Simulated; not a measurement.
# RhLa, RPBE +U: a self-consistent calculation at fixed positions

Program: an electronic-structure code (development build), plane waves with its own PAW datasets. The cell is a known structure type with other elements put in, then strained and with its atoms displaced. It was generated, and needn't be a real material.

## Input

Lengths are in Å, energies in eV and positions fractional. Keys for the starting density, mixing and convergence are left out.

```yaml
crystal:
  lattice:
    - [3.567473, 0.003102, -0.209097]
    - [0.003102, 3.398297, -0.057018]
    - [-0.23443, -0.063925, 4.095053]
  atoms:
    - { symbol: Rh, position: [0.09955, 0.954316, 0.996668] }
    - { symbol: La, position: [0.492447, 0.512601, 0.47569] }
kpoints:
  mp_grid: { grid: [5, 5, 5], shift: [0.5, 0.5, 0.0] }
magnetization:
  spin_polarized: false
scf:
  occupations: { method: gaussian, width: 0.0408 }
  lower_state_search: "off"
hamiltonian:
  pseudopotentials: { kind: paw }
  xc: rpbe
  hubbard:
    projectors: all-electron-ortho-atomic
    sites: [{ species: Rh, l: d, u_eff: 2.8 }]
basis:
  ecutwfc: 420
```

## Result

- Free energy: -12669.2327 eV per cell, -6334.6163 eV per atom (its zero depends on the PAW datasets)
- Energy extrapolated to zero smearing: -12669.2314 eV per cell
- Valence electrons: 28
- k-points at the start of the run: 63
- Spin: not polarised

Electrons near each atom are the smooth valence density's integral over a sphere (radii in Å: Rh 1.40, La 1.40). The spheres may overlap, only waves up to 11 Å⁻¹ are summed, and the values aren't ionic charges.

| Atom | Electrons |
|---|---|
| Rh 1 | 16.24 |
| La 2 | 8.30 |

Eigenvalues of the Hubbard occupation matrices (for one spin):

- Rh 1 4d: 0.79 0.83 0.87 0.89 0.90

Long-wave Fourier components of the smooth valence density, as its integral over the cell times exp(-iG·r), in electrons:

| h k l | d, Å | Re | Im |
|---|---|---|---|
| 0 0 1 | 4.073 | 7.29 | -0.67 |
| 1 0 0 | 3.550 | 4.73 | -7.45 |
| 0 1 0 | 3.397 | 6.58 | 3.77 |
| 1 0 -1 | 2.844 | 11.8 | -6.57 |
| 0 1 -1 | 2.651 | 12.3 | 1.83 |
| 0 1 1 | 2.568 | 11.8 | 3.01 |
| 1 0 1 | 2.535 | 10.3 | -4.63 |
| 1 -1 0 | 2.455 | 8.03 | -6.67 |
| 1 1 0 | 2.453 | 11.0 | -3.04 |
| 1 1 -1 | 2.204 | 5.19 | -2.32 |
| 1 -1 -1 | 2.157 | 2.51 | -5.94 |
| 1 -1 1 | 2.052 | 2.76 | -5.83 |
| 0 0 2 | 2.036 | 8.24 | 0.72 |
| 1 1 1 | 2.012 | 4.89 | -2.28 |

This state isn't known to be the ground state.
